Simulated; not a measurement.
# CsKAg6Se4, a composed functional: a self-consistent calculation at fixed positions

Program: an electronic-structure code (development build), plane waves with its own PAW datasets. The cell is a crystal's, with a point defect. It was generated, and needn't be a real material.

## Input

Lengths are in Å, energies in eV and positions fractional. Keys for the starting density, mixing and convergence are left out.

```yaml
crystal:
  lattice:
    - [0.064856, 4.276317, -0.049343]
    - [7.642096, -2.015909, 0.105482]
    - [3.125342, 0.144381, -8.127943]
  atoms:
    - { symbol: Cs, position: [0.131893, 0.267538, 0.958499] }
    - { symbol: K, position: [0.859067, 0.723537, 0.047143] }
    - { symbol: Ag, position: [0.604689, 0.178672, 0.362212] }
    - { symbol: Ag, position: [0.41073, 0.815928, 0.648813] }
    - { symbol: Se, position: [0.518821, 0.051903, 0.772157] }
    - { symbol: Se, position: [0.51082, 0.955187, 0.23062] }
    - { symbol: Ag, position: [0.069026, 0.128767, 0.595083] }
    - { symbol: Ag, position: [0.934128, 0.885213, 0.401408] }
    - { symbol: Se, position: [0.203368, 0.390288, 0.315467] }
    - { symbol: Se, position: [0.804382, 0.610917, 0.687178] }
    - { symbol: Ag, position: [0.683023, 0.377062, 0.560081] }
    - { symbol: Ag, position: [0.300568, 0.617264, 0.451113] }
kpoints:
  mp_grid: { grid: [5, 3, 3], shift: [0.5, 0.5, 0.0] }
magnetization:
  spin_polarized: false
scf:
  occupations: { method: fermi_dirac }
  lower_state_search: "off"
hamiltonian:
  pseudopotentials: { kind: paw }
  xc: { exchange: { pbe: 0.15, b88: 0.85 }, correlation: pbe }
basis:
  ecutwfc: 420
```

## Result

- Free energy: -74785.8813 eV per cell, -6232.1568 eV per atom (its zero depends on the PAW datasets)
- Energy extrapolated to zero smearing: -74785.8781 eV per cell
- Valence electrons: 196
- k-points at the start of the run: 23
- Spin: not polarised

Electrons near each atom are the smooth valence density's integral over a sphere (radii in Å: Cs 1.40, K 1.40, Ag 1.40, Se 1.40). The spheres may overlap, only waves up to 11 Å⁻¹ are summed, and the values aren't ionic charges.

| Atom | Electrons |
|---|---|
| Cs 1 | 6.72 |
| K 2 | 7.82 |
| Ag 3 | 18.32 |
| Ag 4 | 18.29 |
| Se 5 | 15.26 |
| Se 6 | 15.28 |
| Ag 7 | 18.26 |
| Ag 8 | 18.25 |
| Se 9 | 15.20 |
| Se 10 | 15.20 |
| Ag 11 | 18.33 |
| Ag 12 | 18.28 |

Long-wave Fourier components of the smooth valence density, as its integral over the cell times exp(-iG·r), in electrons:

| h k l | d, Å | Re | Im |
|---|---|---|---|
| 0 0 1 | 8.159 | -78.0 | 1.29 |
| 0 1 0 | 7.191 | 17.9 | -1.31 |
| 0 1 1 | 6.670 | -2.64 | 0.68 |
| 0 1 -1 | 4.650 | 11.9 | 4.28 |
| 0 1 2 | 4.238 | -9.99 | 2.17 |
| 1 0 0 | 4.120 | -18.5 | 3.88 |
| 0 0 2 | 4.079 | -6.60 | -1.31 |
| 1 -1 0 | 4.074 | -16.8 | 2.74 |
| 1 0 1 | 3.874 | -6.26 | -0.16 |
| 0 2 1 | 3.818 | 25.6 | -2.82 |
| 1 -1 -1 | 3.761 | -14.6 | -0.94 |
| 0 2 0 | 3.595 | -0.60 | -2.56 |
| 1 -1 1 | 3.538 | 20.2 | -4.07 |
| 1 0 -1 | 3.509 | 11.8 | 3.84 |

This state isn't known to be the ground state.
